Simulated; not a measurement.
# F6Rb2KCr, r2SCAN: a self-consistent calculation at fixed positions

Program: an electronic-structure code (development build), plane waves with its own PAW datasets. The cell matches entry 1532268 of the Crystallography Open Database, at 0.980 times its volume per atom.

## Input

Lengths are in Å, energies in eV and positions fractional. Keys for the starting density, mixing and convergence are left out.

```yaml
crystal:
  lattice:
    - [0.0, 4.378615, 4.378615]
    - [4.378615, 0.0, 4.378615]
    - [4.378615, 4.378615, 0.0]
  atoms:
    - { symbol: F, position: [0.78, 0.22, 0.22] }
    - { symbol: F, position: [0.22, 0.78, 0.22] }
    - { symbol: F, position: [0.22, 0.78, 0.78] }
    - { symbol: F, position: [0.78, 0.22, 0.78] }
    - { symbol: F, position: [0.22, 0.22, 0.78] }
    - { symbol: F, position: [0.78, 0.78, 0.22] }
    - { symbol: Rb, position: [0.25, 0.25, 0.25] }
    - { symbol: Rb, position: [0.75, 0.75, 0.75] }
    - { symbol: K, position: [0.5, 0.5, 0.5] }
    - { symbol: Cr, position: [0.0, 0.0, 0.0] }
kpoints:
  mp_grid: { grid: [4, 4, 4], shift: [0.0, 0.0, 0.0] }
magnetization:
  spin_polarized: false
scf:
  occupations: { method: fermi_dirac }
  lower_state_search: "off"
hamiltonian:
  pseudopotentials: { kind: paw }
  xc: r2scan
basis:
  ecutwfc: 500
```

## Result

- Free energy: -16350.7837 eV per cell, -1635.0784 eV per atom (its zero depends on the PAW datasets)
- Energy extrapolated to zero smearing: -16350.5781 eV per cell
- Valence electrons: 83
- k-points at the start of the run: 8
- Spin: not polarised

Electrons near each atom are the smooth valence density's integral over a sphere (radii in Å: F 0.96, Rb 1.40, K 1.40, Cr 1.40). The spheres may overlap, only waves up to 11 Å⁻¹ are summed, and the values aren't ionic charges.

| Atom | Electrons |
|---|---|
| F 1 | 6.75 |
| F 2 | 6.75 |
| F 3 | 6.75 |
| F 4 | 6.75 |
| F 5 | 6.75 |
| F 6 | 6.75 |
| Rb 7 | 7.45 |
| Rb 8 | 7.45 |
| K 9 | 7.97 |
| Cr 10 | 14.19 |

Long-wave Fourier components of the smooth valence density, as its integral over the cell times exp(-iG·r), in electrons:

| h k l | d, Å | Re | Im |
|---|---|---|---|
| 0 1 0 | 5.056 | 12.0 | 0.00 |
| 1 0 0 | 5.056 | 12.0 | 0.00 |
| 1 1 1 | 5.056 | 12.0 | 0.00 |
| 0 0 1 | 5.056 | 12.0 | 0.00 |
| 0 1 1 | 4.379 | 19.4 | 0.00 |
| 1 0 1 | 4.379 | 19.4 | 0.00 |
| 1 1 0 | 4.379 | 19.4 | 0.00 |
| 1 2 1 | 3.096 | 13.6 | 0.00 |
| 1 -1 0 | 3.096 | 13.6 | 0.00 |
| 2 1 1 | 3.096 | 13.6 | 0.00 |
| 0 1 -1 | 3.096 | 13.6 | 0.00 |
| 1 0 -1 | 3.096 | 13.6 | 0.00 |
| 1 1 2 | 3.096 | 13.6 | 0.00 |
| 0 2 1 | 2.640 | 2.32 | 0.00 |

This state isn't known to be the ground state.
